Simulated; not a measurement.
# Pt7Sb3Sm3, a composed functional: a self-consistent calculation at fixed positions

Program: an electronic-structure code (development build), plane waves with its own PAW datasets. The cell is a crystal's, with a point defect. It was generated, and needn't be a real material.

## Input

Lengths are in Å, energies in eV and positions fractional. Keys for the starting density, mixing and convergence are left out.

```yaml
crystal:
  lattice:
    - [-0.026759, 4.242799, 0.000264]
    - [8.388968, -2.17276, -0.013028]
    - [-1.776296, 2.131791, -8.116919]
  atoms:
    - { symbol: Pt, position: [0.009368, 0.702554, 0.670502] }
    - { symbol: Pt, position: [0.976911, 0.29096, 0.322132] }
    - { symbol: Sb, position: [0.83584, 0.682317, 0.017247] }
    - { symbol: Pt, position: [0.38502, 0.605123, 0.842571] }
    - { symbol: Pt, position: [0.628924, 0.403599, 0.154943] }
    - { symbol: Sm, position: [0.187226, 0.666149, 0.303699] }
    - { symbol: Sm, position: [0.824771, 0.340128, 0.681155] }
    - { symbol: Pt, position: [0.48853, 0.508228, 0.499981] }
    - { symbol: Sm, position: [0.502803, 0.006005, 0.006172] }
    - { symbol: Sb, position: [0.361841, 0.131189, 0.408505] }
    - { symbol: Sb, position: [0.624613, 0.865821, 0.590246] }
    - { symbol: Pt, position: [0.19513, 0.069074, 0.731561] }
    - { symbol: Pt, position: [0.819249, 0.928896, 0.269417] }
kpoints:
  mp_grid: { grid: [5, 3, 3], shift: [0.0, 0.0, 0.0] }
magnetization:
  spin_polarized: false
scf:
  occupations: { method: methfessel_paxton, width: 0.175 }
  lower_state_search: "off"
hamiltonian:
  pseudopotentials: { kind: paw }
  xc:
    exchange: { pbe: { weight: 1.0, kappa: 1.081, mu: 0.1381 } }
    correlation: pbe
basis:
  ecutwfc: 420
```

## Result

- Free energy: -130461.6709 eV per cell, -10035.5131 eV per atom (its zero depends on the PAW datasets)
- Energy extrapolated to zero smearing: -130461.5223 eV per cell
- Valence electrons: 219
- k-points at the start of the run: 23
- Spin: not polarised

Electrons near each atom are the smooth valence density's integral over a sphere (radii in Å: Pt 1.40, Sb 1.40, Sm 1.40). The spheres may overlap, only waves up to 11 Å⁻¹ are summed, and the values aren't ionic charges.

| Atom | Electrons |
|---|---|
| Pt 1 | 17.06 |
| Pt 2 | 16.97 |
| Sb 3 | 13.34 |
| Pt 4 | 17.08 |
| Pt 5 | 16.83 |
| Sm 6 | 13.71 |
| Sm 7 | 13.67 |
| Pt 8 | 16.92 |
| Sm 9 | 13.59 |
| Sb 10 | 13.19 |
| Sb 11 | 13.19 |
| Pt 12 | 16.90 |
| Pt 13 | 17.04 |

Long-wave Fourier components of the smooth valence density, as its integral over the cell times exp(-iG·r), in electrons:

| h k l | d, Å | Re | Im |
|---|---|---|---|
| 0 1 0 | 8.187 | -10.4 | 14.0 |
| 0 0 1 | 8.120 | -23.3 | -2.85 |
| 0 1 -1 | 6.489 | 18.2 | 11.1 |
| 0 1 1 | 5.239 | -15.7 | 9.92 |
| 0 2 0 | 4.093 | 7.45 | -11.2 |
| 0 0 2 | 4.060 | -23.8 | -5.37 |
| 1 -1 1 | 4.044 | 1.20 | -10.5 |
| 1 0 0 | 4.021 | -6.62 | 8.94 |
| 0 2 -1 | 4.011 | -15.2 | -8.85 |
| 0 1 -2 | 3.987 | -11.4 | 6.45 |
| 1 -1 0 | 3.943 | 3.35 | -8.18 |
| 1 0 1 | 3.922 | 9.39 | 8.01 |
| 1 -2 1 | 3.388 | 6.55 | 1.29 |
| 0 2 1 | 3.380 | 29.3 | -6.29 |

This state isn't known to be the ground state.
